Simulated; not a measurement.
# CeIn3, HSE06: a self-consistent calculation at fixed positions

Program: an electronic-structure code (development build), plane waves with its own PAW datasets. The cell matches entry 2100455 of the Crystallography Open Database, at 1.042 times its volume per atom.

## Input

Lengths are in Å, energies in eV and positions fractional. Keys for the starting density, mixing and convergence are left out.

```yaml
crystal:
  lattice:
    - [4.75541301, 0.0, 0.0]
    - [0.0, 4.75541301, 0.0]
    - [0.0, 0.0, 4.75541301]
  atoms:
    - { symbol: Ce, position: [0.0, 0.0, 0.0], spin: 1.0 }
    - { symbol: In, position: [0.0, 0.5, 0.5] }
    - { symbol: In, position: [0.5, 0.0, 0.5] }
    - { symbol: In, position: [0.5, 0.5, 0.0] }
kpoints:
  mp_grid: { grid: [2, 2, 2], shift: [0, 0, 0] }
magnetization:
  spin_polarized: true
scf:
  occupations: { method: fermi_dirac }
hamiltonian:
  pseudopotentials: { kind: paw }
  xc: hse06
basis:
  ecutwfc: 420
```

## Result

The hybrid ran on the mesh above. Its free energy and density were then corrected to a 4×4×4 mesh, by adding the change that a PBE run showed between the two meshes.

- Free energy: -23386.5537 eV per cell, -5846.6384 eV per atom (its zero depends on the PAW datasets)
- Valence electrons: 51
- Spin: collinear
- Total spin moment of the cell: about 1.2 μB

Electrons near each atom are the smooth valence density's integral over a sphere (radii in Å: Ce 1.40, In 1.40). The spheres may overlap, only waves up to 11 Å⁻¹ are summed, and the values aren't ionic charges. The spin moments are the program's own, from other spheres that don't overlap.

| Atom | Electrons | Spin moment, μB |
|---|---|---|
| Ce 1 | 9.32 | 1.06 |
| In 2 | 11.43 | 0.01 |
| In 3 | 11.43 | 0.01 |
| In 4 | 11.43 | 0.01 |

Long-wave Fourier components of the smooth valence density, as its integral over the cell times exp(-iG·r), in electrons:

| h k l | d, Å | Re | Im |
|---|---|---|---|
| 0 0 1 | 4.755 | -2.28 | 0.00 |
| 0 1 0 | 4.755 | -2.28 | 0.00 |
| 1 0 0 | 4.755 | -2.28 | 0.00 |
| 0 1 1 | 3.363 | -2.95 | 0.00 |
| 0 1 -1 | 3.363 | -2.95 | 0.00 |
| 1 0 1 | 3.363 | -2.95 | 0.00 |
| 1 0 -1 | 3.363 | -2.95 | 0.00 |
| 1 1 0 | 3.363 | -2.95 | 0.00 |
| 1 -1 0 | 3.363 | -2.95 | 0.00 |
| 1 1 1 | 2.745 | 24.6 | 0.00 |
| 1 1 -1 | 2.745 | 24.6 | 0.00 |
| 1 -1 1 | 2.745 | 24.6 | 0.00 |
| 1 -1 -1 | 2.745 | 24.6 | 0.00 |
| 0 0 2 | 2.378 | 20.6 | 0.00 |

This state isn't known to be the ground state. A hybrid can settle in a wrong state on a partly filled d or f shell, so these values are doubtful.
